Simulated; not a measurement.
# Rb2Ag2Br4, PBE: a self-consistent calculation at fixed positions

Program: an electronic-structure code (development build), plane waves with its own PAW datasets. The cell is a known structure type with other elements put in, then strained and with its atoms displaced. It was generated, and needn't be a real material.

## Input

Lengths are in Å, energies in eV and positions fractional. Keys for the starting density, mixing and convergence are left out.

```yaml
crystal:
  lattice:
    - [-0.004398, 4.683767, 0.002102]
    - [10.162054, -2.351445, -0.003111]
    - [0.001231, -0.002733, -6.072169]
  atoms:
    - { symbol: Rb, position: [0.656469, 0.173435, 0.708711] }
    - { symbol: Rb, position: [0.411421, 0.832392, 0.258632] }
    - { symbol: Ag, position: [0.149943, 0.41127, 0.248009] }
    - { symbol: Ag, position: [0.7745, 0.590333, 0.779264] }
    - { symbol: Br, position: [0.913618, 0.833503, 0.763224] }
    - { symbol: Br, position: [0.056053, 0.112236, 0.249324] }
    - { symbol: Br, position: [0.287882, 0.438937, 0.726867] }
    - { symbol: Br, position: [0.80675, 0.590109, 0.258771] }
kpoints:
  mp_grid: { grid: [4, 2, 3], shift: [0.0, 0.0, 0.5] }
magnetization:
  spin_polarized: false
scf:
  occupations: { method: fermi_dirac }
  lower_state_search: "off"
hamiltonian:
  pseudopotentials: { kind: paw }
  xc: pbe
basis:
  ecutwfc: 420
```

## Result

- Free energy: -32856.3197 eV per cell, -4107.0400 eV per atom (its zero depends on the PAW datasets)
- Energy extrapolated to zero smearing: -32856.3196 eV per cell
- Valence electrons: 84
- k-points at the start of the run: 14
- Spin: not polarised

Electrons near each atom are the smooth valence density's integral over a sphere (radii in Å: Rb 1.40, Ag 1.40, Br 1.40). The spheres may overlap, only waves up to 11 Å⁻¹ are summed, and the values aren't ionic charges.

| Atom | Electrons |
|---|---|
| Rb 1 | 7.43 |
| Rb 2 | 7.44 |
| Ag 3 | 17.79 |
| Ag 4 | 18.03 |
| Br 5 | 6.12 |
| Br 6 | 6.03 |
| Br 7 | 6.11 |
| Br 8 | 6.06 |

Long-wave Fourier components of the smooth valence density, as its integral over the cell times exp(-iG·r), in electrons:

| h k l | d, Å | Re | Im |
|---|---|---|---|
| 0 1 0 | 10.160 | -26.3 | 2.55 |
| 0 0 1 | 6.072 | 0.47 | -0.61 |
| 0 1 1 | 5.213 | -11.7 | 1.37 |
| 0 1 -1 | 5.211 | 6.81 | 5.03 |
| 0 2 0 | 5.080 | 11.1 | -1.63 |
| 1 -1 0 | 4.566 | 6.54 | 2.06 |
| 1 0 0 | 4.562 | 12.5 | 5.34 |
| 0 2 1 | 3.897 | 22.2 | -3.50 |
| 0 2 -1 | 3.896 | -19.3 | 0.91 |
| 1 -2 0 | 3.856 | -25.4 | -4.15 |
| 1 1 0 | 3.849 | -22.3 | -4.04 |
| 1 -1 -1 | 3.651 | -23.8 | -10.0 |
| 1 0 -1 | 3.649 | 30.0 | 9.23 |
| 1 -1 1 | 3.648 | 28.8 | 4.82 |

This state isn't known to be the ground state.
